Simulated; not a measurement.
# PdPtF6, PBE: a self-consistent calculation at fixed positions

Program: an electronic-structure code (development build), plane waves with its own PAW datasets. The cell is strained, with displaced atoms. It was generated, and needn't be a real material.

## Input

Lengths are in Å, energies in eV and positions fractional. Keys for the starting density, mixing and convergence are left out.

```yaml
crystal:
  lattice:
    - [5.071629, -0.18792, -0.02642]
    - [-2.698558, 4.363829, -0.010505]
    - [0.083471, -2.872514, 4.679068]
  atoms:
    - { symbol: Pd, position: [0.999556, 0.993294, 0.976825] }
    - { symbol: Pt, position: [0.490802, 0.958461, 0.449864] }
    - { symbol: F, position: [0.280413, 0.183291, 0.73558] }
    - { symbol: F, position: [0.567032, 0.826494, 0.72645] }
    - { symbol: F, position: [0.948513, 0.538053, 0.768165] }
    - { symbol: F, position: [0.770693, 0.84882, 0.282399] }
    - { symbol: F, position: [0.437987, 0.158799, 0.285085] }
    - { symbol: F, position: [0.096397, 0.536358, 0.271833] }
kpoints:
  mp_grid: { grid: [5, 5, 4], shift: [0.0, 0.5, 0.5] }
magnetization:
  spin_polarized: false
scf:
  occupations: { method: fermi_dirac }
  lower_state_search: "off"
hamiltonian:
  pseudopotentials: { kind: paw }
  xc: pbe
basis:
  ecutwfc: 420
```

## Result

- Free energy: -24336.7756 eV per cell, -3042.0969 eV per atom (its zero depends on the PAW datasets)
- Energy extrapolated to zero smearing: -24336.6683 eV per cell
- Valence electrons: 78
- k-points at the start of the run: 50
- Spin: not polarised

Electrons near each atom are the smooth valence density's integral over a sphere (radii in Å: Pd 1.40, Pt 1.40, F 0.96). The spheres may overlap, only waves up to 11 Å⁻¹ are summed, and the values aren't ionic charges.

| Atom | Electrons |
|---|---|
| Pd 1 | 17.18 |
| Pt 2 | 18.01 |
| F 3 | 6.65 |
| F 4 | 6.68 |
| F 5 | 6.67 |
| F 6 | 6.72 |
| F 7 | 6.82 |
| F 8 | 6.84 |

Long-wave Fourier components of the smooth valence density, as the integral over the cell of the density times exp(-iG·r), in electrons:

| h k l | d, Å | Re | Im |
|---|---|---|---|
| 0 0 1 | 4.663 | -3.16 | -1.85 |
| 1 -1 0 | 4.290 | -1.01 | 0.59 |
| 0 1 -1 | 4.089 | -1.27 | 0.54 |
| 1 0 0 | 4.018 | -0.13 | -2.00 |
| 1 -1 1 | 3.779 | 24.4 | 3.15 |
| 1 0 -1 | 3.634 | 24.8 | -3.69 |
| 0 1 0 | 3.620 | 25.0 | 6.11 |
| 1 -1 -1 | 2.767 | 18.3 | -8.11 |
| 0 1 -2 | 2.719 | 19.2 | -6.90 |
| 1 0 1 | 2.671 | 22.2 | 4.19 |
| 1 -2 1 | 2.560 | 1.46 | -0.49 |
| 2 -1 0 | 2.530 | 5.14 | 0.01 |
| 1 1 -1 | 2.401 | 6.76 | 0.42 |
| 1 -1 2 | 2.372 | 5.10 | -1.52 |

This state isn't known to be the ground state.
